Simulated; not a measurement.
# Se4Cm2, a composed functional: a self-consistent calculation at fixed positions

Program: an electronic-structure code (development build), plane waves with its own PAW datasets. The cell is disordered. It was generated, and needn't be a real material.

## Input

Lengths are in Å, energies in eV and positions fractional. Keys for the starting density, mixing and convergence are left out.

```yaml
crystal:
  lattice:
    - [5.193278, 0.209524, 0.707437]
    - [0.334346, 6.198885, 0.475815]
    - [0.303064, 1.564976, 5.023688]
  atoms:
    - { symbol: Se, position: [0.366027, 0.948799, 0.583196] }
    - { symbol: Se, position: [0.28458, 0.672987, 0.252359] }
    - { symbol: Se, position: [0.814182, 0.16316, 0.270957] }
    - { symbol: Se, position: [0.191889, 0.454506, 0.912395] }
    - { symbol: Cm, position: [0.748945, 0.497897, 0.588705] }
    - { symbol: Cm, position: [0.81228, 0.867856, 0.914585] }
kpoints:
  mp_grid: { grid: [4, 3, 4], shift: [0.5, 0.5, 0.5] }
magnetization:
  spin_polarized: false
scf:
  occupations: { method: gaussian, width: 0.0357 }
  lower_state_search: "off"
hamiltonian:
  pseudopotentials: { kind: paw }
  xc:
    exchange: { pbe: { weight: 1.0, kappa: 0.755, mu: 0.2328 } }
    correlation: pbesol
total_charge: -1
basis:
  ecutwfc: 420
```

## Result

- Free energy: -54388.7372 eV per cell, -9064.7895 eV per atom (its zero depends on the PAW datasets)
- Energy extrapolated to zero smearing: -54388.7225 eV per cell
- Valence electrons: 101
- k-points at the start of the run: 24
- Spin: not polarised

Electrons near each atom are the smooth valence density's integral over a sphere (radii in Å: Se 1.40, Cm 1.40). The spheres may overlap, only waves up to 11 Å⁻¹ are summed, and the values aren't ionic charges.

| Atom | Electrons |
|---|---|
| Se 1 | 14.99 |
| Se 2 | 15.02 |
| Se 3 | 15.00 |
| Se 4 | 15.01 |
| Cm 5 | 15.59 |
| Cm 6 | 15.60 |

Long-wave Fourier components of the smooth valence density, as its integral over the cell times exp(-iG·r), in electrons:

| h k l | d, Å | Re | Im |
|---|---|---|---|
| 0 1 0 | 5.777 | -4.17 | 11.7 |
| 1 0 0 | 5.139 | 3.41 | 2.99 |
| 0 0 1 | 4.820 | -2.06 | 1.06 |
| 0 1 1 | 4.606 | -8.29 | -0.40 |
| 1 1 0 | 3.904 | 7.00 | 2.37 |
| 1 0 1 | 3.863 | 12.3 | -5.50 |
| 1 1 1 | 3.810 | -2.13 | 4.23 |
| 1 -1 0 | 3.779 | -17.3 | 16.4 |
| 1 0 -1 | 3.248 | 14.3 | -1.85 |
| 0 1 -1 | 3.180 | -0.99 | 4.70 |
| 1 -1 -1 | 3.145 | 0.16 | 10.1 |
| 0 2 1 | 2.999 | -38.0 | 33.9 |
| 0 2 0 | 2.889 | 15.0 | 3.46 |
| 1 -1 1 | 2.828 | 30.9 | 35.8 |

This state isn't known to be the ground state.
